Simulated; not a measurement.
# Ba3Bi3Co3, a composed functional: a self-consistent calculation at fixed positions

Program: an electronic-structure code (development build), plane waves with its own PAW datasets. The cell is a known structure type with other elements put in, at an estimated volume. It was generated, and needn't be a real material.

## Input

Lengths are in Å, energies in eV and positions fractional. Keys for the starting density, mixing and convergence are left out.

```yaml
crystal:
  lattice:
    - [4.11462, 7.126726, 0.0]
    - [-4.11462, 7.126726, 0.0]
    - [0.0, 0.0, 4.876622]
  atoms:
    - { symbol: Ba, position: [0.4195, 0.5805, 0.0] }
    - { symbol: Ba, position: [0.5805, 0.0, 0.0] }
    - { symbol: Ba, position: [0.0, 0.4195, 0.0] }
    - { symbol: Bi, position: [0.0, 0.0, 0.0] }
    - { symbol: Co, position: [0.241, 0.0, 0.5] }
    - { symbol: Co, position: [0.0, 0.759, 0.5] }
    - { symbol: Co, position: [0.759, 0.241, 0.5] }
    - { symbol: Bi, position: [0.6667, 0.6666, 0.5] }
    - { symbol: Bi, position: [0.3333, 0.3334, 0.5] }
kpoints:
  mp_grid: { grid: [2, 2, 2], shift: [0, 0, 0] }
magnetization:
  spin_polarized: false
scf:
  occupations: { method: methfessel_paxton, width: 0.0385 }
hamiltonian:
  pseudopotentials: { kind: paw }
  xc:
    exchange: pbe
    correlation: pbe
    exx: { coeff: 0.464, omega: 0.241 }
basis:
  ecutwfc: 420
```

## Result

The hybrid ran on the mesh above. Its free energy and density were then corrected to a 3×3×4 mesh, by adding the change that a PBE run showed between the two meshes.

- Free energy: -70453.9497 eV per cell, -7828.2166 eV per atom (its zero depends on the PAW datasets)
- Valence electrons: 126
- k-points at the start of the run: 6
- Spin: not polarised

Electrons near each atom are the smooth valence density's integral over a sphere (radii in Å: Ba 1.40, Bi 1.40, Co 1.39). The spheres may overlap, only waves up to 11 Å⁻¹ are summed, and the values aren't ionic charges.

| Atom | Electrons |
|---|---|
| Ba 1 | 7.38 |
| Ba 2 | 7.39 |
| Ba 3 | 7.38 |
| Bi 4 | 12.91 |
| Co 5 | 15.94 |
| Co 6 | 15.94 |
| Co 7 | 15.94 |
| Bi 8 | 13.01 |
| Bi 9 | 13.01 |

Long-wave Fourier components of the smooth valence density, as its integral over the cell times exp(-iG·r), in electrons:

| h k l | d, Å | Re | Im |
|---|---|---|---|
| 0 1 0 | 7.127 | 11.8 | 0.00 |
| 1 1 0 | 7.127 | 11.8 | 0.00 |
| 1 0 0 | 7.127 | 11.8 | 0.00 |
| 0 0 1 | 4.877 | -37.7 | 0.00 |
| 1 2 0 | 4.115 | 12.5 | -17.4 |
| 1 -1 0 | 4.115 | 12.5 | -17.4 |
| 2 1 0 | 4.115 | 12.5 | 17.4 |
| 0 1 1 | 4.025 | 1.06 | 0.00 |
| 0 1 -1 | 4.025 | 1.06 | 0.00 |
| 1 0 1 | 4.025 | 1.04 | 0.00 |
| 1 0 -1 | 4.025 | 1.04 | 0.00 |
| 1 1 1 | 4.025 | 1.04 | 0.00 |
| 1 1 -1 | 4.025 | 1.04 | 0.00 |
| 0 2 0 | 3.563 | -4.39 | 0.00 |

This state isn't known to be the ground state.
